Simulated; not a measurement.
# O4BP, Hartree-Fock: a self-consistent calculation at fixed positions

Program: an electronic-structure code (development build), plane waves with its own PAW datasets. The cell is a crystal's, with a point defect. It was generated, and needn't be a real material.

## Input

Lengths are in Å, energies in eV and positions fractional. Keys for the starting density, mixing and convergence are left out.

```yaml
crystal:
  lattice:
    - [0.003386, 4.363124, 0.001155]
    - [4.389108, 0.003386, 0.004172]
    - [2.19305, 2.18237, -3.396695]
  atoms:
    - { symbol: O, position: [0.987566, 0.005451, 0.007032] }
    - { symbol: B, position: [0.765606, 0.245936, 0.492998] }
    - { symbol: O, position: [0.390886, 0.264983, 0.742286] }
    - { symbol: P, position: [0.728453, 0.117563, 0.272089] }
    - { symbol: O, position: [0.874476, 0.99975, 0.732856] }
    - { symbol: O, position: [0.00098, 0.600086, 0.263887] }
kpoints:
  mp_grid: { grid: [3, 3, 4], shift: [0, 0, 0] }
magnetization:
  spin_polarized: false
scf:
  occupations: { method: gaussian, width: 0.1779 }
hamiltonian:
  pseudopotentials: { kind: paw }
  xc: hf
basis:
  ecutwfc: 420
```

## Result

The hybrid ran on the mesh above. Its free energy and density were then corrected to a 5×5×5 mesh, by adding the change that a PBE run showed between the two meshes.

- Free energy: -3108.0440 eV per cell, -518.0073 eV per atom (its zero depends on the PAW datasets)
- Valence electrons: 32
- k-points at the start of the run: 19
- Spin: not polarised

Electrons near each atom are the smooth valence density's integral over a sphere (radii in Å: O 0.95, B 1.15, P 1.39). The spheres may overlap, only waves up to 11 Å⁻¹ are summed, and the values aren't ionic charges.

| Atom | Electrons |
|---|---|
| O 1 | 5.96 |
| B 2 | 5.55 |
| O 3 | 5.65 |
| P 4 | 6.67 |
| O 5 | 5.76 |
| O 6 | 5.66 |

Long-wave Fourier components of the smooth valence density, as its integral over the cell times exp(-iG·r), in electrons:

| h k l | d, Å | Re | Im |
|---|---|---|---|
| 0 1 0 | 3.691 | 7.01 | -5.31 |
| 0 1 1 | 3.684 | 9.70 | 7.85 |
| 1 0 0 | 3.673 | 8.67 | 4.68 |
| 1 0 1 | 3.671 | 5.92 | -6.72 |
| 0 0 1 | 3.399 | 1.38 | 2.11 |
| 1 1 1 | 3.097 | -0.07 | 2.13 |
| 1 -1 0 | 3.092 | 3.91 | -0.61 |
| 1 1 0 | 2.291 | 2.35 | 8.38 |
| 1 -1 1 | 2.288 | 2.57 | 8.74 |
| 1 1 2 | 2.287 | 5.98 | -8.66 |
| 1 -1 -1 | 2.286 | 5.55 | -8.34 |
| 0 2 1 | 2.195 | -0.91 | -0.85 |
| 2 0 1 | 2.182 | -3.06 | -2.21 |
| 0 1 -1 | 2.015 | -1.57 | -4.10 |

This state isn't known to be the ground state.
